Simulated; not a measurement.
# Ag4Cl4, r2SCAN: a self-consistent calculation at fixed positions

Program: an electronic-structure code (development build), plane waves with its own PAW datasets. The cell is strained, with displaced atoms. It was generated, and needn't be a real material.

## Input

Lengths are in Å, energies in eV and positions fractional. Keys for the starting density, mixing and convergence are left out.

```yaml
crystal:
  lattice:
    - [-5.493082, -0.103866, -0.01326]
    - [0.01326, -0.01859, 5.544247]
    - [2.857037, 5.396636, 2.760163]
  atoms:
    - { symbol: Ag, position: [0.673489, 0.263783, 0.453034] }
    - { symbol: Ag, position: [0.280001, 0.798112, 0.565884] }
    - { symbol: Ag, position: [0.006843, 0.444613, 0.955379] }
    - { symbol: Ag, position: [0.451714, 0.927037, 0.010282] }
    - { symbol: Cl, position: [0.076328, 0.013966, 0.024996] }
    - { symbol: Cl, position: [0.538168, 0.536027, 0.9655] }
    - { symbol: Cl, position: [0.701887, 0.69985, 0.467273] }
    - { symbol: Cl, position: [0.225518, 0.243682, 0.484127] }
kpoints:
  mp_grid: { grid: [4, 4, 4], shift: [0.0, 0.5, 0.0] }
magnetization:
  spin_polarized: false
scf:
  occupations: { method: cold, width: 0.1039 }
  lower_state_search: "off"
hamiltonian:
  pseudopotentials: { kind: paw }
  xc: r2scan
total_charge: 2
basis:
  ecutwfc: 500
```

## Result

- Free energy: -34768.8911 eV per cell, -4346.1114 eV per atom (its zero depends on the PAW datasets)
- Energy extrapolated to zero smearing: -34768.8904 eV per cell
- Valence electrons: 102
- k-points at the start of the run: 32
- Spin: not polarised

Electrons near each atom are the smooth valence density's integral over a sphere (radii in Å: Ag 1.40, Cl 1.28). The spheres may overlap, only waves up to 11 Å⁻¹ are summed, and the values aren't ionic charges.

| Atom | Electrons |
|---|---|
| Ag 1 | 17.76 |
| Ag 2 | 18.07 |
| Ag 3 | 17.88 |
| Ag 4 | 18.06 |
| Cl 5 | 6.33 |
| Cl 6 | 6.32 |
| Cl 7 | 6.16 |
| Cl 8 | 6.16 |

Long-wave Fourier components of the smooth valence density, as its integral over the cell times exp(-iG·r), in electrons:

| h k l | d, Å | Re | Im |
|---|---|---|---|
| 0 0 1 | 5.351 | 1.29 | 3.93 |
| 1 0 -1 | 4.963 | 0.14 | -10.3 |
| 0 1 0 | 4.937 | 1.30 | 1.39 |
| 0 1 1 | 4.909 | -10.2 | -0.27 |
| 1 0 0 | 4.811 | -10.8 | -8.32 |
| 1 -1 -1 | 3.911 | 0.65 | 20.6 |
| 1 1 0 | 3.891 | 1.62 | -23.9 |
| 1 1 -1 | 3.196 | -34.7 | -12.4 |
| 1 -1 -2 | 3.192 | -27.3 | -3.12 |
| 1 -1 0 | 3.124 | -34.2 | -2.60 |
| 1 1 1 | 3.100 | -26.4 | -13.1 |
| 1 0 -2 | 3.045 | 8.89 | -8.52 |
| 0 1 -1 | 3.010 | 5.33 | 6.33 |
| 0 1 2 | 2.990 | 20.0 | -14.4 |

This state isn't known to be the ground state.
